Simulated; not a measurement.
# Ge4Yb2Fe8, PBE: a self-consistent calculation at fixed positions

Program: an electronic-structure code (development build), plane waves with its own PAW datasets. The cell matches entry 1536598 of the Crystallography Open Database, at 1.039 times its volume per atom.

## Input

Lengths are in Å, energies in eV and positions fractional. Keys for the starting density, mixing and convergence are left out.

```yaml
crystal:
  lattice:
    - [7.321695, 0.0, 0.0]
    - [0.0, 7.321695, 0.0]
    - [0.0, 0.0, 3.926703]
  atoms:
    - { symbol: Ge, position: [0.2146, 0.7854, 0.0] }
    - { symbol: Ge, position: [0.7146, 0.7146, 0.5] }
    - { symbol: Ge, position: [0.7854, 0.2146, 0.0] }
    - { symbol: Ge, position: [0.2854, 0.2854, 0.5] }
    - { symbol: Yb, position: [0.0, 0.0, 0.5] }
    - { symbol: Yb, position: [0.5, 0.5, 0.0] }
    - { symbol: Fe, position: [0.092, 0.358, 0.0] }
    - { symbol: Fe, position: [0.142, 0.592, 0.5] }
    - { symbol: Fe, position: [0.908, 0.642, 0.0] }
    - { symbol: Fe, position: [0.858, 0.408, 0.5] }
    - { symbol: Fe, position: [0.592, 0.142, 0.5] }
    - { symbol: Fe, position: [0.642, 0.908, 0.0] }
    - { symbol: Fe, position: [0.408, 0.858, 0.5] }
    - { symbol: Fe, position: [0.358, 0.092, 0.0] }
kpoints:
  mp_grid: { grid: [3, 3, 5], shift: [0.0, 0.0, 0.0] }
magnetization:
  spin_polarized: false
scf:
  occupations: { method: fermi_dirac }
  lower_state_search: "off"
hamiltonian:
  pseudopotentials: { kind: paw }
  xc: pbe
basis:
  ecutwfc: 420
```

## Result

- Free energy: -80615.6056 eV per cell, -5758.2575 eV per atom (its zero depends on the PAW datasets)
- Energy extrapolated to zero smearing: -80615.1251 eV per cell
- Valence electrons: 232
- k-points at the start of the run: 9
- Spin: not polarised

Electrons near each atom are the smooth valence density's integral over a sphere (radii in Å: Ge 1.40, Yb 1.40, Fe 1.40). The spheres may overlap, only waves up to 11 Å⁻¹ are summed, and the values aren't ionic charges.

| Atom | Electrons |
|---|---|
| Ge 1 | 13.32 |
| Ge 2 | 13.32 |
| Ge 3 | 13.32 |
| Ge 4 | 13.32 |
| Yb 5 | 22.04 |
| Yb 6 | 22.04 |
| Fe 7 | 15.82 |
| Fe 8 | 15.82 |
| Fe 9 | 15.82 |
| Fe 10 | 15.82 |
| Fe 11 | 15.82 |
| Fe 12 | 15.82 |
| Fe 13 | 15.82 |
| Fe 14 | 15.82 |

Long-wave Fourier components of the smooth valence density, as its integral over the cell times exp(-iG·r), in electrons:

| h k l | d, Å | Re | Im |
|---|---|---|---|
| 1 1 0 | 5.177 | -15.8 | 0.00 |
| 1 -1 0 | 5.177 | -15.8 | 0.00 |
| 0 2 0 | 3.661 | 7.41 | 0.00 |
| 2 0 0 | 3.661 | 7.41 | 0.00 |
| 0 1 1 | 3.461 | -15.9 | 0.00 |
| 0 1 -1 | 3.461 | -15.9 | 0.00 |
| 1 0 1 | 3.461 | -15.9 | 0.00 |
| 1 0 -1 | 3.461 | -15.9 | 0.00 |
| 1 2 0 | 3.274 | 8.44 | 0.00 |
| 1 -2 0 | 3.274 | -8.44 | 0.00 |
| 2 1 0 | 3.274 | 8.44 | 0.00 |
| 2 -1 0 | 3.274 | -8.44 | 0.00 |
| 1 1 1 | 3.129 | -2.23 | 0.00 |
| 1 1 -1 | 3.129 | -2.23 | 0.00 |

This state isn't known to be the ground state.
